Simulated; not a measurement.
# Cu2F4, PBE +U: a self-consistent calculation at fixed positions

Program: an electronic-structure code (development build), plane waves with its own PAW datasets. The cell is a known structure type with other elements put in, at an estimated volume. It was generated, and needn't be a real material.

## Input

Lengths are in Å, energies in eV and positions fractional. Keys for the starting density, mixing and convergence are left out.

```yaml
crystal:
  lattice:
    - [4.67933803, 0.0, 0.0]
    - [0.0, 4.67933803, 0.0]
    - [0.0, 0.0, 3.0759707]
  atoms:
    - { symbol: Cu, position: [0.0, 0.0, 0.0], spin: 1.0 }
    - { symbol: Cu, position: [0.5, 0.5, 0.5], spin: 1.0 }
    - { symbol: F, position: [0.304, 0.304, 0.0] }
    - { symbol: F, position: [0.696, 0.696, 0.0] }
    - { symbol: F, position: [0.804, 0.196, 0.5] }
    - { symbol: F, position: [0.196, 0.804, 0.5] }
kpoints:
  mp_grid: { grid: [4, 4, 6], shift: [0.0, 0.0, 0.0] }
magnetization:
  spin_polarized: true
scf:
  occupations: { method: gaussian, width: 0.0332 }
hamiltonian:
  pseudopotentials: { kind: paw }
  xc: pbe
  hubbard:
    projectors: all-electron-ortho-atomic
    sites: [{ species: Cu, l: d, u_eff: 2.24 }]
basis:
  ecutwfc: 420
```

## Result

- Free energy: -16480.5348 eV per cell, -2746.7558 eV per atom (its zero depends on the PAW datasets)
- Energy extrapolated to zero smearing: -16480.5342 eV per cell
- Valence electrons: 66
- k-points at the start of the run: 24
- Spin: collinear
- Total spin moment of the cell: about 2.0 μB

Electrons near each atom are the smooth valence density's integral over a sphere (radii in Å: Cu 1.40, F 0.96). The spheres may overlap, only waves up to 11 Å⁻¹ are summed, and the values aren't ionic charges. The spin moments are the program's own, from other spheres that don't overlap.

| Atom | Electrons | Spin moment, μB |
|---|---|---|
| Cu 1 | 18.72 | 0.73 |
| Cu 2 | 18.72 | 0.73 |
| F 3 | 6.70 | 0.13 |
| F 4 | 6.70 | 0.13 |
| F 5 | 6.70 | 0.13 |
| F 6 | 6.70 | 0.13 |

Long-wave Fourier components of the smooth valence density, as its integral over the cell times exp(-iG·r), in electrons:

| h k l | d, Å | Re | Im |
|---|---|---|---|
| 1 1 0 | 3.309 | 32.4 | 0.00 |
| 1 -1 0 | 3.309 | 32.4 | 0.00 |
| 0 1 1 | 2.570 | 20.2 | 0.00 |
| 0 1 -1 | 2.570 | 20.2 | 0.00 |
| 1 0 1 | 2.570 | 20.2 | 0.00 |
| 1 0 -1 | 2.570 | 20.2 | 0.00 |
| 0 2 0 | 2.340 | 11.0 | 0.00 |
| 2 0 0 | 2.340 | 11.0 | 0.00 |
| 1 1 1 | 2.253 | -16.0 | 0.00 |
| 1 1 -1 | 2.253 | -16.0 | 0.00 |
| 1 -1 1 | 2.253 | 16.0 | 0.00 |
| 1 -1 -1 | 2.253 | 16.0 | 0.00 |
| 1 2 0 | 2.093 | 9.82 | 0.00 |
| 1 -2 0 | 2.093 | -9.82 | 0.00 |

This state isn't known to be the ground state.
